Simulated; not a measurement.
# PSe3, revPBE: a self-consistent calculation at fixed positions

Program: an electronic-structure code (development build), plane waves with its own PAW datasets. The system is an isolated atom, molecule or cluster in a periodic box.

## Input

Lengths are in Å, energies in eV and positions fractional. Keys for the starting density, mixing and convergence are left out.

```yaml
crystal:
  lattice:
    - [13.546868, 0.0, 0.0]
    - [0.0, 14.52622, 0.0]
    - [0.0, 0.0, 14.815134]
  atoms:
    - { symbol: P, position: [0.530645307, 0.463427778, 0.521348616] }
    - { symbol: Se, position: [0.569950059, 0.598943862, 0.577972909] }
    - { symbol: Se, position: [0.430049941, 0.401056138, 0.606764978] }
    - { symbol: Se, position: [0.462130978, 0.4864567, 0.393235022] }
kpoints:
  mp_grid: { grid: [1, 1, 1], shift: [0.0, 0.0, 0.0] }
magnetization:
  spin_polarized: true
scf:
  occupations: { method: fermi_dirac }
hamiltonian:
  pseudopotentials: { kind: paw }
  xc: revpbe
basis:
  ecutwfc: 420
```

## Result

- Free energy: -17176.5315 eV per cell, -4294.1329 eV per atom (its zero depends on the PAW datasets)
- Energy extrapolated to zero smearing: -17176.4738 eV per cell
- Valence electrons: 53
- k-points at the start of the run: 1
- Spin: collinear
- Total spin moment of the cell: about 1.0 μB

Electrons near each atom are the smooth valence density's integral over a sphere (radii in Å: P 1.39, Se 1.40). The spheres may overlap, only waves up to 11 Å⁻¹ are summed, and the values aren't ionic charges. The spin moments are the program's own, from other spheres that don't overlap.

| Atom | Electrons | Spin moment, μB |
|---|---|---|
| P 1 | 5.04 | -0.01 |
| Se 2 | 14.86 | 0.18 |
| Se 3 | 15.03 | 0.09 |
| Se 4 | 14.94 | 0.14 |

Long-wave Fourier components of the smooth valence density, as its integral over the cell times exp(-iG·r), in electrons:

| h k l | d, Å | Re | Im |
|---|---|---|---|
| 0 0 1 | 14.815 | -43.1 | 8.01 |
| 0 1 0 | 14.526 | -45.8 | -2.40 |
| 1 0 0 | 13.547 | -48.1 | -2.76 |
| 0 1 1 | 10.372 | 37.9 | -3.59 |
| 0 1 -1 | 10.372 | 36.5 | 5.87 |
| 1 0 1 | 9.997 | 37.8 | -5.12 |
| 1 0 -1 | 9.997 | 40.5 | 7.83 |
| 1 1 0 | 9.907 | 34.0 | 5.02 |
| 1 -1 0 | 9.907 | 49.4 | 0.44 |
| 1 1 1 | 8.236 | -26.7 | -2.85 |
| 1 1 -1 | 8.236 | -28.5 | -2.37 |
| 1 -1 1 | 8.236 | -38.1 | 7.09 |
| 1 -1 -1 | 8.236 | -42.3 | -7.75 |
| 0 0 2 | 7.408 | 19.0 | -13.4 |

This state isn't known to be the ground state.
